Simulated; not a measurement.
# SBeO4H, PBEsol: a self-consistent calculation at fixed positions

Program: an electronic-structure code (development build), plane waves with its own PAW datasets. The cell is a crystal's, with a point defect. It was generated, and needn't be a real material.

## Input

Lengths are in Å, energies in eV and positions fractional. Keys for the starting density, mixing and convergence are left out.

```yaml
crystal:
  lattice:
    - [-0.004451, 4.671548, -0.029102]
    - [4.650859, -0.004451, 0.003761]
    - [2.320314, 2.35591, -3.593636]
  atoms:
    - { symbol: S, position: [0.974176, 0.015294, 0.014377] }
    - { symbol: Be, position: [0.778632, 0.315275, 0.427003] }
    - { symbol: O, position: [0.340739, 0.969346, 0.760675] }
    - { symbol: O, position: [0.009162, 0.15014, 0.23011] }
    - { symbol: O, position: [0.890658, 0.278947, 0.687207] }
    - { symbol: O, position: [0.752828, 0.658699, 0.25604] }
    - { symbol: H, position: [0.524337, 0.560876, 0.829457] }
kpoints:
  mp_grid: { grid: [5, 5, 5], shift: [0.5, 0.0, 0.0] }
magnetization:
  spin_polarized: false
scf:
  occupations: { method: fermi_dirac }
  lower_state_search: "off"
hamiltonian:
  pseudopotentials: { kind: paw }
  xc: pbesol
total_charge: 1
basis:
  ecutwfc: 420
```

## Result

- Free energy: -3233.8091 eV per cell, -461.9727 eV per atom (its zero depends on the PAW datasets)
- Energy extrapolated to zero smearing: -3233.8089 eV per cell
- Valence electrons: 32
- k-points at the start of the run: 63
- Spin: not polarised

Electrons near each atom are the smooth valence density's integral over a sphere (radii in Å: S 1.32, Be 1.31, O 0.95, H 0.66). The spheres may overlap, only waves up to 11 Å⁻¹ are summed, and the values aren't ionic charges.

| Atom | Electrons |
|---|---|
| S 1 | 8.20 |
| Be 2 | 5.14 |
| O 3 | 5.62 |
| O 4 | 5.85 |
| O 5 | 5.64 |
| O 6 | 5.99 |
| H 7 | 0.23 |

Long-wave Fourier components of the smooth valence density, as its integral over the cell times exp(-iG·r), in electrons:

| h k l | d, Å | Re | Im |
|---|---|---|---|
| 1 0 1 | 3.935 | 8.00 | -6.82 |
| 0 1 0 | 3.903 | 6.59 | -4.58 |
| 0 1 1 | 3.898 | 7.65 | 5.08 |
| 1 0 0 | 3.890 | 9.00 | 4.95 |
| 0 0 1 | 3.581 | 1.25 | -0.50 |
| 1 -1 0 | 3.299 | 2.22 | 1.18 |
| 1 1 1 | 3.293 | 3.41 | 2.95 |
| 1 -1 1 | 2.438 | 3.99 | -10.8 |
| 1 1 2 | 2.433 | 0.37 | 8.70 |
| 1 1 0 | 2.414 | 1.01 | -11.9 |
| 1 -1 -1 | 2.414 | 1.49 | 10.2 |
| 2 0 1 | 2.336 | -4.77 | -1.54 |
| 0 2 1 | 2.325 | -6.18 | 1.82 |
| 1 0 2 | 2.136 | -0.82 | -4.92 |

This state isn't known to be the ground state.
